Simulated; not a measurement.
# SnB2N6Mg, PBEsol: a self-consistent calculation at fixed positions

Program: an electronic-structure code (development build), plane waves with its own PAW datasets. The cell is a known structure type with other elements put in, then strained and with its atoms displaced. It was generated, and needn't be a real material.

## Input

Lengths are in Å, energies in eV and positions fractional. Keys for the starting density, mixing and convergence are left out.

```yaml
crystal:
  lattice:
    - [2.391525, 4.130241, 0.00224]
    - [-2.391832, 4.130419, 0.012355]
    - [-2.402425, 1.385772, 5.061671]
  atoms:
    - { symbol: Sn, position: [0.537442, 0.966617, 0.511999] }
    - { symbol: B, position: [0.265962, 0.482483, 0.781549] }
    - { symbol: B, position: [0.723994, 0.551416, 0.184466] }
    - { symbol: "N", position: [0.521634, 0.228148, 0.735507] }
    - { symbol: "N", position: [0.216855, 0.828579, 0.725598] }
    - { symbol: "N", position: [0.962674, 0.499331, 0.723253] }
    - { symbol: "N", position: [0.452455, 0.782343, 0.244688] }
    - { symbol: "N", position: [0.755632, 0.207296, 0.262519] }
    - { symbol: "N", position: [0.005461, 0.502023, 0.270561] }
    - { symbol: Mg, position: [0.009778, 0.99691, 0.992609] }
kpoints:
  mp_grid: { grid: [5, 5, 4], shift: [0.0, 0.0, 0.0] }
magnetization:
  spin_polarized: false
scf:
  occupations: { method: fermi_dirac }
  lower_state_search: "off"
hamiltonian:
  pseudopotentials: { kind: paw }
  xc: pbesol
basis:
  ecutwfc: 420
```

## Result

- Free energy: -10431.7814 eV per cell, -1043.1781 eV per atom (its zero depends on the PAW datasets)
- Energy extrapolated to zero smearing: -10431.6652 eV per cell
- Valence electrons: 60
- k-points at the start of the run: 51
- Spin: not polarised

Electrons near each atom are the smooth valence density's integral over a sphere (radii in Å: Sn 1.40, B 1.15, N 1.02, Mg 1.40). The spheres may overlap, only waves up to 11 Å⁻¹ are summed, and the values aren't ionic charges.

| Atom | Electrons |
|---|---|
| Sn 1 | 12.78 |
| B 2 | 4.86 |
| B 3 | 5.21 |
| N 4 | 4.98 |
| N 5 | 4.90 |
| N 6 | 5.00 |
| N 7 | 4.93 |
| N 8 | 4.88 |
| N 9 | 4.94 |
| Mg 10 | 9.61 |

Long-wave Fourier components of the smooth valence density, as its integral over the cell times exp(-iG·r), in electrons:

| h k l | d, Å | Re | Im |
|---|---|---|---|
| 0 0 1 | 5.054 | -3.85 | 1.33 |
| 0 1 1 | 3.999 | -0.63 | 0.04 |
| 1 0 0 | 3.991 | -0.96 | 2.00 |
| 1 1 0 | 3.982 | -1.90 | -1.04 |
| 1 0 -1 | 3.636 | 7.73 | -2.44 |
| 1 1 1 | 3.632 | 9.42 | -1.60 |
| 0 1 0 | 3.625 | 10.1 | 2.10 |
| 0 1 2 | 2.803 | 20.3 | 1.57 |
| 1 0 1 | 2.793 | 19.4 | -1.71 |
| 1 1 -1 | 2.788 | 20.6 | -0.58 |
| 0 0 2 | 2.527 | -4.99 | -2.13 |
| 1 1 2 | 2.449 | -1.57 | 1.85 |
| 1 0 -2 | 2.449 | -0.68 | -0.87 |
| 0 1 -1 | 2.440 | -0.73 | -2.12 |

This state isn't known to be the ground state.
